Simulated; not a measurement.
# Sm2Ni4, PBE: a self-consistent calculation at fixed positions

Program: an electronic-structure code (development build), plane waves with its own PAW datasets. The cell is a known structure type with other elements put in, at an estimated volume. It was generated, and needn't be a real material.

## Input

Lengths are in Å, energies in eV and positions fractional. Keys for the starting density, mixing and convergence are left out.

```yaml
crystal:
  lattice:
    - [1.89887222, 3.28894344, 4.23262827]
    - [-1.89887222, 3.28894344, 0.0]
    - [1.89887222, 3.28894344, -4.23262827]
  atoms:
    - { symbol: Sm, position: [0.0, 0.0, 0.0], spin: 5.0 }
    - { symbol: Sm, position: [0.5, 0.0, 0.5], spin: 5.0 }
    - { symbol: Ni, position: [0.41665, 0.3334, 0.91665], spin: 2.0 }
    - { symbol: Ni, position: [0.91665, 0.3334, 0.41665], spin: 2.0 }
    - { symbol: Ni, position: [0.0833, 0.6667, 0.5833], spin: 2.0 }
    - { symbol: Ni, position: [0.5833, 0.6667, 0.0833], spin: 2.0 }
kpoints:
  mp_grid: { grid: [4, 6, 4], shift: [0.0, 0.5, 0.0] }
magnetization:
  spin_polarized: true
scf:
  occupations: { method: cold, width: 0.1466 }
hamiltonian:
  pseudopotentials: { kind: paw }
  xc: pbe
basis:
  ecutwfc: 420
```

## Result

- Free energy: -39848.6637 eV per cell, -6641.4440 eV per atom (its zero depends on the PAW datasets)
- Energy extrapolated to zero smearing: -39848.6369 eV per cell
- Valence electrons: 104
- k-points at the start of the run: 48 (the crystal's symmetry wasn't imposed)
- Spin: collinear
- Total spin moment of the cell: about 11.4 μB

Electrons near each atom are the smooth valence density's integral over a sphere (radii in Å: Sm 1.40, Ni 1.38). The spheres may overlap, only waves up to 11 Å⁻¹ are summed, and the values aren't ionic charges. The spin moments are the program's own, from other spheres that don't overlap.

| Atom | Electrons | Spin moment, μB |
|---|---|---|
| Sm 1 | 13.76 | 5.53 |
| Sm 2 | 13.76 | 5.53 |
| Ni 3 | 17.98 | -0.08 |
| Ni 4 | 17.98 | -0.08 |
| Ni 5 | 17.98 | -0.08 |
| Ni 6 | 17.98 | -0.08 |

Long-wave Fourier components of the smooth valence density, as the integral over the cell of the density times exp(-iG·r), in electrons:

| h k l | d, Å | Re | Im |
|---|---|---|---|
| 1 0 -1 | 4.233 | -39.4 | 0.00 |
| 1 1 1 | 3.289 | -9.39 | 0.00 |
| 0 1 0 | 3.289 | -9.41 | 0.01 |
| 1 0 1 | 3.289 | -9.41 | -0.01 |
| 0 1 2 | 2.597 | 40.1 | 0.00 |
| 2 1 0 | 2.597 | 40.1 | 0.00 |
| 0 0 2 | 2.597 | 40.1 | 0.01 |
| 1 1 -1 | 2.597 | 40.1 | -0.01 |
| 1 -1 -1 | 2.597 | 40.1 | 0.01 |
| 2 0 0 | 2.597 | 40.1 | 0.01 |
| 2 0 -2 | 2.116 | 54.8 | 0.00 |
| 1 2 1 | 1.899 | 49.4 | -0.01 |
| 2 1 2 | 1.899 | 49.4 | 0.01 |
| 1 -1 1 | 1.899 | 49.4 | 0.03 |

This state isn't known to be the ground state. An open f shell has many self-consistent states, and a run often ends in a higher one.
